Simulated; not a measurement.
# LuFe2O4, r2SCAN +U: a self-consistent calculation at fixed positions

Program: an electronic-structure code (development build), plane waves with its own PAW datasets. The cell is strained, with displaced atoms. It was generated, and needn't be a real material.

## Input

Lengths are in Å, energies in eV and positions fractional. Keys for the starting density, mixing and convergence are left out.

```yaml
crystal:
  lattice:
    - [3.364962, 0.01894, 0.011947]
    - [-1.666079, 2.924865, -0.03839]
    - [0.018325, -2.047897, 8.424403]
  atoms:
    - { symbol: Lu, position: [0.983907, 0.006145, 0.007685] }
    - { symbol: Fe, position: [0.155845, 0.435511, 0.641067] }
    - { symbol: Fe, position: [0.773234, 0.541148, 0.349204] }
    - { symbol: O, position: [0.131561, 0.277788, 0.371998] }
    - { symbol: O, position: [0.842916, 0.768414, 0.625116] }
    - { symbol: O, position: [0.305322, 0.583367, 0.895577] }
    - { symbol: O, position: [0.694707, 0.427042, 0.139454] }
kpoints:
  mp_grid: { grid: [6, 6, 2], shift: [0.5, 0.0, 0.0] }
magnetization:
  spin_polarized: true
scf:
  occupations: { method: fermi_dirac }
hamiltonian:
  pseudopotentials: { kind: paw }
  xc: r2scan
  hubbard:
    projectors: all-electron-ortho-atomic
    sites: [{ species: Fe, l: d, u: 6.61, j: 0.6 }]
basis:
  ecutwfc: 500
```

## Result

- Free energy: -25991.3731 eV per cell, -3713.0533 eV per atom (its zero depends on the PAW datasets)
- Energy extrapolated to zero smearing: -25991.3688 eV per cell
- Valence electrons: 81
- k-points at the start of the run: 36
- Spin: collinear
- Total spin moment of the cell: about 9.0 μB

Electrons near each atom are the smooth valence density's integral over a sphere (radii in Å: Lu 1.40, Fe 1.40, O 0.95). The spheres may overlap, only waves up to 11 Å⁻¹ are summed, and the values aren't ionic charges. The spin moments are the program's own, from other spheres that don't overlap.

| Atom | Electrons | Spin moment, μB |
|---|---|---|
| Lu 1 | 23.23 | 0.01 |
| Fe 2 | 15.77 | 3.33 |
| Fe 3 | 16.12 | 3.81 |
| O 4 | 5.84 | 0.27 |
| O 5 | 5.81 | 0.16 |
| O 6 | 5.82 | 0.03 |
| O 7 | 5.89 | 0.15 |

Long-wave Fourier components of the smooth valence density, as the integral over the cell of the density times exp(-iG·r), in electrons:

| h k l | d, Å | Re | Im |
|---|---|---|---|
| 0 0 1 | 8.401 | 5.34 | -2.53 |
| 0 0 2 | 4.201 | 13.5 | -2.73 |
| 0 1 -1 | 2.921 | 27.8 | -0.53 |
| 1 0 0 | 2.912 | 27.1 | 3.76 |
| 1 -1 0 | 2.880 | 21.3 | 4.00 |
| 1 0 -1 | 2.860 | -10.8 | -2.26 |
| 0 1 0 | 2.844 | -12.0 | -1.95 |
| 1 -1 1 | 2.841 | -7.59 | -1.29 |
| 0 0 3 | 2.800 | 37.0 | 1.63 |
| 0 1 -2 | 2.682 | 23.2 | 3.00 |
| 1 0 1 | 2.654 | 21.5 | 2.51 |
| 1 -1 -1 | 2.621 | 29.1 | 3.79 |
| 1 0 -2 | 2.540 | 17.4 | 3.67 |
| 1 -1 2 | 2.536 | 21.8 | 5.01 |

This state isn't known to be the ground state.
